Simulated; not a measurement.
# Rb3F6V, r2SCAN: a self-consistent calculation at fixed positions

Program: an electronic-structure code (development build), plane waves with its own PAW datasets. The cell is a known structure type with other elements put in, then strained and with its atoms displaced. It was generated, and needn't be a real material.

## Input

Lengths are in Å, energies in eV and positions fractional. Keys for the starting density, mixing and convergence are left out.

```yaml
crystal:
  lattice:
    - [-0.057362, 4.43727, 4.457948]
    - [4.530015, 0.031612, 4.368975]
    - [4.477305, 4.295587, 0.084322]
  atoms:
    - { symbol: Rb, position: [0.244738, 0.260792, 0.243505] }
    - { symbol: Rb, position: [0.735252, 0.752157, 0.760917] }
    - { symbol: Rb, position: [0.49441, 0.501441, 0.505976] }
    - { symbol: F, position: [0.780635, 0.216782, 0.218941] }
    - { symbol: F, position: [0.222219, 0.781977, 0.21005] }
    - { symbol: F, position: [0.231461, 0.769186, 0.790971] }
    - { symbol: F, position: [0.786705, 0.21536, 0.775224] }
    - { symbol: F, position: [0.223546, 0.203383, 0.784292] }
    - { symbol: F, position: [0.786665, 0.770275, 0.228085] }
    - { symbol: V, position: [0.983529, 0.013477, 0.008697] }
kpoints:
  mp_grid: { grid: [4, 4, 4], shift: [0.0, 0.0, 0.0] }
magnetization:
  spin_polarized: false
scf:
  occupations: { method: tetrahedron }
  lower_state_search: "off"
hamiltonian:
  pseudopotentials: { kind: paw }
  xc: r2scan
basis:
  ecutwfc: 500
```

## Result

- Free energy: -17621.4897 eV per cell, -1762.1490 eV per atom (its zero depends on the PAW datasets)
- Valence electrons: 82
- k-points at the start of the run: 36
- Spin: not polarised

Electrons near each atom are the smooth valence density's integral over a sphere (radii in Å: Rb 1.40, F 0.96, V 1.40). The spheres may overlap, only waves up to 11 Å⁻¹ are summed, and the values aren't ionic charges.

| Atom | Electrons |
|---|---|
| Rb 1 | 7.45 |
| Rb 2 | 7.45 |
| Rb 3 | 7.62 |
| F 4 | 6.77 |
| F 5 | 6.76 |
| F 6 | 6.73 |
| F 7 | 6.77 |
| F 8 | 6.77 |
| F 9 | 6.76 |
| V 10 | 13.18 |

Long-wave Fourier components of the smooth valence density, as its integral over the cell times exp(-iG·r), in electrons:

| h k l | d, Å | Re | Im |
|---|---|---|---|
| 1 0 0 | 5.211 | 10.8 | 0.53 |
| 1 1 1 | 5.123 | 12.7 | -0.24 |
| 0 1 0 | 5.068 | 11.2 | -0.39 |
| 0 0 1 | 4.989 | 12.6 | -0.37 |
| 0 1 1 | 4.531 | 17.8 | 0.10 |
| 1 1 0 | 4.369 | 18.0 | -0.69 |
| 1 0 1 | 4.347 | 17.9 | -2.12 |
| 1 -1 0 | 3.176 | 11.9 | 2.68 |
| 1 0 -1 | 3.146 | 11.8 | 1.49 |
| 1 2 1 | 3.145 | 12.3 | -2.16 |
| 2 1 1 | 3.144 | 12.3 | 0.82 |
| 1 1 2 | 3.099 | 12.2 | -1.51 |
| 0 1 -1 | 3.022 | 11.5 | -0.38 |
| 1 -1 -1 | 2.743 | 2.64 | 1.61 |

This state isn't known to be the ground state.
